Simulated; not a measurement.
# ReF6Rb2, a composed functional: a self-consistent calculation at fixed positions

Program: an electronic-structure code (development build), plane waves with its own PAW datasets. The cell is strained, with displaced atoms. It was generated, and needn't be a real material.

## Input

Lengths are in Å, energies in eV and positions fractional. Keys for the starting density, mixing and convergence are left out.

```yaml
crystal:
  lattice:
    - [2.895634, 5.337218, -0.02904]
    - [-3.01086, 5.403744, 0.008584]
    - [-0.02962, -0.009298, 4.653148]
  atoms:
    - { symbol: Re, position: [0.982701, 0.997179, 0.05957] }
    - { symbol: F, position: [0.304442, 0.835425, 0.245468] }
    - { symbol: F, position: [0.810661, 0.326943, 0.238396] }
    - { symbol: F, position: [0.854406, 0.822212, 0.241702] }
    - { symbol: F, position: [0.181843, 0.149527, 0.792801] }
    - { symbol: F, position: [0.128986, 0.688605, 0.772056] }
    - { symbol: F, position: [0.699296, 0.155119, 0.795057] }
    - { symbol: Rb, position: [0.348812, 0.299081, 0.312847] }
    - { symbol: Rb, position: [0.654443, 0.676689, 0.732727] }
kpoints:
  mp_grid: { grid: [4, 4, 4], shift: [0.5, 0.5, 0.5] }
magnetization:
  spin_polarized: false
scf:
  occupations: { method: fermi_dirac }
  lower_state_search: "off"
hamiltonian:
  pseudopotentials: { kind: paw }
  xc: { exchange: rpbe, correlation: pbe }
basis:
  ecutwfc: 420
```

## Result

- Free energy: -22295.2813 eV per cell, -2477.2535 eV per atom (its zero depends on the PAW datasets)
- Energy extrapolated to zero smearing: -22295.0925 eV per cell
- Valence electrons: 75
- k-points at the start of the run: 32
- Spin: not polarised

Electrons near each atom are the smooth valence density's integral over a sphere (radii in Å: Re 1.40, F 0.96, Rb 1.40). The spheres may overlap, only waves up to 11 Å⁻¹ are summed, and the values aren't ionic charges.

| Atom | Electrons |
|---|---|
| Re 1 | 14.37 |
| F 2 | 6.78 |
| F 3 | 6.75 |
| F 4 | 6.79 |
| F 5 | 6.68 |
| F 6 | 6.70 |
| F 7 | 6.77 |
| Rb 8 | 7.48 |
| Rb 9 | 7.48 |

Long-wave Fourier components of the smooth valence density, as its integral over the cell times exp(-iG·r), in electrons:

| h k l | d, Å | Re | Im |
|---|---|---|---|
| 1 1 0 | 5.370 | 13.4 | 2.28 |
| 0 1 0 | 5.223 | 15.0 | 0.85 |
| 1 0 0 | 5.127 | 13.5 | 1.83 |
| 0 0 1 | 4.653 | 12.6 | -3.92 |
| 1 1 -1 | 3.523 | 10.8 | 5.47 |
| 1 1 1 | 3.509 | 10.7 | -4.42 |
| 0 1 1 | 3.490 | 11.1 | -3.04 |
| 1 0 -1 | 3.468 | 9.55 | 4.61 |
| 0 1 -1 | 3.458 | 10.6 | 2.31 |
| 1 0 1 | 3.423 | 12.1 | -0.56 |
| 1 2 0 | 3.091 | 5.60 | 1.22 |
| 2 1 0 | 3.032 | 5.53 | 7.46 |
| 1 -1 0 | 2.953 | 5.54 | -4.29 |
| 2 2 0 | 2.685 | -8.21 | 0.47 |

This state isn't known to be the ground state.
